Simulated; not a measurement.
# RhLiO2, r2SCAN: a self-consistent calculation at fixed positions

Program: an electronic-structure code (development build), plane waves with its own PAW datasets. The cell is strained, with displaced atoms. It was generated, and needn't be a real material.

## Input

Lengths are in Å, energies in eV and positions fractional. Keys for the starting density, mixing and convergence are left out.

```yaml
crystal:
  lattice:
    - [3.010934, -0.050664, -0.056388]
    - [-1.549343, 2.70042, 0.058709]
    - [-1.609093, 0.972643, 4.888543]
  atoms:
    - { symbol: Rh, position: [0.022243, 0.976061, 0.002632] }
    - { symbol: Li, position: [0.508185, 0.514276, 0.477855] }
    - { symbol: O, position: [0.264424, 0.771093, 0.737698] }
    - { symbol: O, position: [0.819671, 0.213236, 0.241019] }
kpoints:
  mp_grid: { grid: [7, 7, 4], shift: [0.5, 0.0, 0.5] }
magnetization:
  spin_polarized: false
scf:
  occupations: { method: fermi_dirac, width: 0.0227 }
  lower_state_search: "off"
hamiltonian:
  pseudopotentials: { kind: paw }
  xc: r2scan
basis:
  ecutwfc: 500
```

## Result

- Free energy: -7757.5931 eV per cell, -1939.3983 eV per atom (its zero depends on the PAW datasets)
- Energy extrapolated to zero smearing: -7757.5931 eV per cell
- Valence electrons: 32
- k-points at the start of the run: 98
- Spin: not polarised

Electrons near each atom are the smooth valence density's integral over a sphere (radii in Å: Rh 1.40, Li 1.40, O 0.95). The spheres may overlap, only waves up to 11 Å⁻¹ are summed, and the values aren't ionic charges.

| Atom | Electrons |
|---|---|
| Rh 1 | 16.32 |
| Li 2 | 3.37 |
| O 3 | 5.63 |
| O 4 | 5.69 |

Long-wave Fourier components of the smooth valence density, as the integral over the cell of the density times exp(-iG·r), in electrons:

| h k l | d, Å | Re | Im |
|---|---|---|---|
| 0 0 1 | 4.847 | 11.4 | -0.54 |
| 1 -1 -1 | 2.636 | 4.81 | -1.38 |
| 0 1 0 | 2.619 | 9.05 | 1.64 |
| 1 0 0 | 2.537 | 8.62 | -1.55 |
| 0 1 1 | 2.527 | 3.00 | 0.40 |
| 1 -1 0 | 2.463 | 3.32 | -0.23 |
| 1 0 -1 | 2.453 | 3.22 | 1.07 |
| 0 0 2 | 2.423 | 2.83 | -0.84 |
| 1 -1 -2 | 2.192 | 14.7 | -5.06 |
| 0 1 -1 | 2.131 | 15.1 | 0.78 |
| 1 0 1 | 2.087 | 14.6 | -2.19 |
| 0 1 2 | 1.990 | 4.29 | 0.34 |
| 1 0 -2 | 1.953 | 4.25 | 0.12 |
| 1 -1 1 | 1.921 | 6.63 | -2.69 |

This state isn't known to be the ground state.
